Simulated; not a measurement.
# I6Cs2Pd, r2SCAN: a self-consistent calculation at fixed positions

Program: an electronic-structure code (development build), plane waves with its own PAW datasets. The cell is a known structure type with other elements put in, at an estimated volume. It was generated, and needn't be a real material.

## Input

Lengths are in Å, energies in eV and positions fractional. Keys for the starting density, mixing and convergence are left out.

```yaml
crystal:
  lattice:
    - [0.0, 5.547365, 5.547365]
    - [5.547365, 0.0, 5.547365]
    - [5.547365, 5.547365, 0.0]
  atoms:
    - { symbol: I, position: [0.2392, 0.2392, 0.7608] }
    - { symbol: I, position: [0.7608, 0.7608, 0.2392] }
    - { symbol: I, position: [0.7608, 0.2392, 0.2392] }
    - { symbol: I, position: [0.2392, 0.7608, 0.7608] }
    - { symbol: I, position: [0.2392, 0.7608, 0.2392] }
    - { symbol: I, position: [0.7608, 0.2392, 0.7608] }
    - { symbol: Cs, position: [0.25, 0.25, 0.25] }
    - { symbol: Cs, position: [0.75, 0.75, 0.75] }
    - { symbol: Pd, position: [0.0, 0.0, 0.0] }
kpoints:
  mp_grid: { grid: [3, 3, 3], shift: [0.0, 0.0, 0.0] }
magnetization:
  spin_polarized: false
scf:
  occupations: { method: fermi_dirac }
  lower_state_search: "off"
hamiltonian:
  pseudopotentials: { kind: paw }
  xc: r2scan
basis:
  ecutwfc: 500
```

## Result

- Free energy: -63533.9442 eV per cell, -7059.3271 eV per atom (its zero depends on the PAW datasets)
- Energy extrapolated to zero smearing: -63533.9176 eV per cell
- Valence electrons: 138
- k-points at the start of the run: 4
- Spin: not polarised

Electrons near each atom are the smooth valence density's integral over a sphere (radii in Å: I 1.40, Cs 1.40, Pd 1.40). The spheres may overlap, only waves up to 11 Å⁻¹ are summed, and the values aren't ionic charges.

| Atom | Electrons |
|---|---|
| I 1 | 15.10 |
| I 2 | 15.10 |
| I 3 | 15.10 |
| I 4 | 15.10 |
| I 5 | 15.10 |
| I 6 | 15.10 |
| Cs 7 | 6.69 |
| Cs 8 | 6.69 |
| Pd 9 | 17.37 |

Long-wave Fourier components of the smooth valence density, as its integral over the cell times exp(-iG·r), in electrons:

| h k l | d, Å | Re | Im |
|---|---|---|---|
| 0 0 1 | 6.405 | 22.2 | 0.00 |
| 0 1 0 | 6.405 | 22.2 | 0.00 |
| 1 0 0 | 6.405 | 22.2 | 0.00 |
| 1 1 1 | 6.405 | 22.2 | 0.00 |
| 0 1 1 | 5.547 | 31.8 | 0.00 |
| 1 0 1 | 5.547 | 31.8 | 0.00 |
| 1 1 0 | 5.547 | 31.8 | 0.00 |
| 0 1 -1 | 3.923 | -1.55 | 0.00 |
| 1 0 -1 | 3.923 | -1.55 | 0.00 |
| 1 1 2 | 3.923 | -1.55 | 0.00 |
| 1 2 1 | 3.923 | -1.55 | 0.00 |
| 1 -1 0 | 3.923 | -1.55 | 0.00 |
| 2 1 1 | 3.923 | -1.55 | 0.00 |
| 0 1 2 | 3.345 | 11.1 | 0.00 |

This state isn't known to be the ground state.
